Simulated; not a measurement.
# Li2K2Se2, PBE: a self-consistent calculation at fixed positions

Program: an electronic-structure code (development build), plane waves with its own PAW datasets. The cell matches entry 7222979 of the Crystallography Open Database, at 1.038 times its volume per atom.

## Input

Lengths are in Å, energies in eV and positions fractional. Keys for the starting density, mixing and convergence are left out.

```yaml
crystal:
  lattice:
    - [4.574211, 0.0, 0.0]
    - [0.0, 4.574211, 0.0]
    - [0.0, 0.0, 7.332712]
  atoms:
    - { symbol: Li, position: [0.75, 0.25, 0.0] }
    - { symbol: Li, position: [0.25, 0.75, 0.0] }
    - { symbol: K, position: [0.25, 0.25, 0.6453] }
    - { symbol: K, position: [0.75, 0.75, 0.3547] }
    - { symbol: Se, position: [0.25, 0.25, 0.1996] }
    - { symbol: Se, position: [0.75, 0.75, 0.8004] }
kpoints:
  mp_grid: { grid: [4, 4, 3], shift: [0.0, 0.0, 0.5] }
magnetization:
  spin_polarized: false
scf:
  occupations: { method: fermi_dirac }
  lower_state_search: "off"
hamiltonian:
  pseudopotentials: { kind: paw }
  xc: pbe
basis:
  ecutwfc: 420
```

## Result

- Free energy: -14430.3861 eV per cell, -2405.0643 eV per atom (its zero depends on the PAW datasets)
- Energy extrapolated to zero smearing: -14430.3861 eV per cell
- Valence electrons: 56
- k-points at the start of the run: 12
- Spin: not polarised

Electrons near each atom are the smooth valence density's integral over a sphere (radii in Å: Li 1.40, K 1.40, Se 1.40). The spheres may overlap, only waves up to 11 Å⁻¹ are summed, and the values aren't ionic charges.

| Atom | Electrons |
|---|---|
| Li 1 | 2.63 |
| Li 2 | 2.63 |
| K 3 | 7.84 |
| K 4 | 7.84 |
| Se 5 | 15.03 |
| Se 6 | 15.03 |

Long-wave Fourier components of the smooth valence density, as the integral over the cell of the density times exp(-iG·r), in electrons:

| h k l | d, Å | Re | Im |
|---|---|---|---|
| 0 0 1 | 7.333 | 5.06 | 0.00 |
| 0 1 1 | 3.881 | -14.5 | 0.00 |
| 0 1 -1 | 3.881 | 14.5 | 0.00 |
| 1 0 1 | 3.881 | -14.5 | 0.00 |
| 1 0 -1 | 3.881 | 14.5 | 0.00 |
| 0 0 2 | 3.666 | -18.9 | 0.00 |
| 1 1 0 | 3.235 | -29.9 | 0.00 |
| 1 -1 0 | 3.235 | 29.9 | 0.00 |
| 1 1 1 | 2.959 | 3.07 | 0.00 |
| 1 1 -1 | 2.959 | 3.07 | 0.00 |
| 1 -1 1 | 2.959 | -3.07 | 0.00 |
| 1 -1 -1 | 2.959 | -3.07 | 0.00 |
| 0 1 2 | 2.861 | -21.8 | 0.00 |
| 0 1 -2 | 2.861 | 21.8 | 0.00 |

This state isn't known to be the ground state.
